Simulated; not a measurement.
# Dy2Si4, PBE: a self-consistent calculation at fixed positions

Program: an electronic-structure code (development build), plane waves with its own PAW datasets. The cell is a known structure type with other elements put in, at an estimated volume. It was generated, and needn't be a real material.

## Input

Lengths are in Å, energies in eV and positions fractional. Keys for the starting density, mixing and convergence are left out.

```yaml
crystal:
  lattice:
    - [3.971428, 0.0, 0.0]
    - [1.985714, -7.798732, 0.0]
    - [0.0, 0.0, -3.918049]
  atoms:
    - { symbol: Dy, position: [0.106, 0.788, 0.75] }
    - { symbol: Dy, position: [0.894, 0.212, 0.25] }
    - { symbol: Si, position: [0.75, 0.5, 0.75] }
    - { symbol: Si, position: [0.25, 0.5, 0.25] }
    - { symbol: Si, position: [0.355, 0.29, 0.75] }
    - { symbol: Si, position: [0.645, 0.71, 0.25] }
kpoints:
  mp_grid: { grid: [5, 3, 5], shift: [0.0, 0.0, 0.5] }
magnetization:
  spin_polarized: false
scf:
  occupations: { method: fermi_dirac, width: 0.0408 }
  lower_state_search: "off"
hamiltonian:
  pseudopotentials: { kind: paw }
  xc: pbe
basis:
  ecutwfc: 420
```

## Result

- Free energy: -23747.0066 eV per cell, -3957.8344 eV per atom (its zero depends on the PAW datasets)
- Energy extrapolated to zero smearing: -23746.8266 eV per cell
- Valence electrons: 56
- k-points at the start of the run: 24
- Spin: not polarised

Electrons near each atom are the smooth valence density's integral over a sphere (radii in Å: Dy 1.40, Si 1.40). The spheres may overlap, only waves up to 11 Å⁻¹ are summed, and the values aren't ionic charges.

| Atom | Electrons |
|---|---|
| Dy 1 | 18.06 |
| Dy 2 | 18.06 |
| Si 3 | 3.51 |
| Si 4 | 3.51 |
| Si 5 | 3.46 |
| Si 6 | 3.46 |

Long-wave Fourier components of the smooth valence density, as the integral over the cell of the density times exp(-iG·r), in electrons:

| h k l | d, Å | Re | Im |
|---|---|---|---|
| 0 1 0 | 7.799 | 0.35 | 0.00 |
| 0 2 0 | 3.899 | -26.2 | 0.00 |
| 1 0 0 | 3.849 | 20.8 | 0.00 |
| 1 1 0 | 3.849 | 20.8 | 0.00 |
| 0 1 1 | 3.501 | -24.2 | 0.00 |
| 0 1 -1 | 3.501 | 24.2 | 0.00 |
| 1 2 0 | 3.156 | -8.85 | 0.00 |
| 1 -1 0 | 3.156 | -8.85 | 0.00 |
| 0 2 1 | 2.764 | -11.5 | 0.00 |
| 0 2 -1 | 2.764 | 11.5 | 0.00 |
| 1 0 1 | 2.746 | 14.3 | 0.00 |
| 1 0 -1 | 2.746 | -14.3 | 0.00 |
| 1 1 1 | 2.746 | -14.3 | 0.00 |
| 1 1 -1 | 2.746 | 14.3 | 0.00 |

This state isn't known to be the ground state. Spin polarisation was switched off, and a magnetic state may lie much lower.
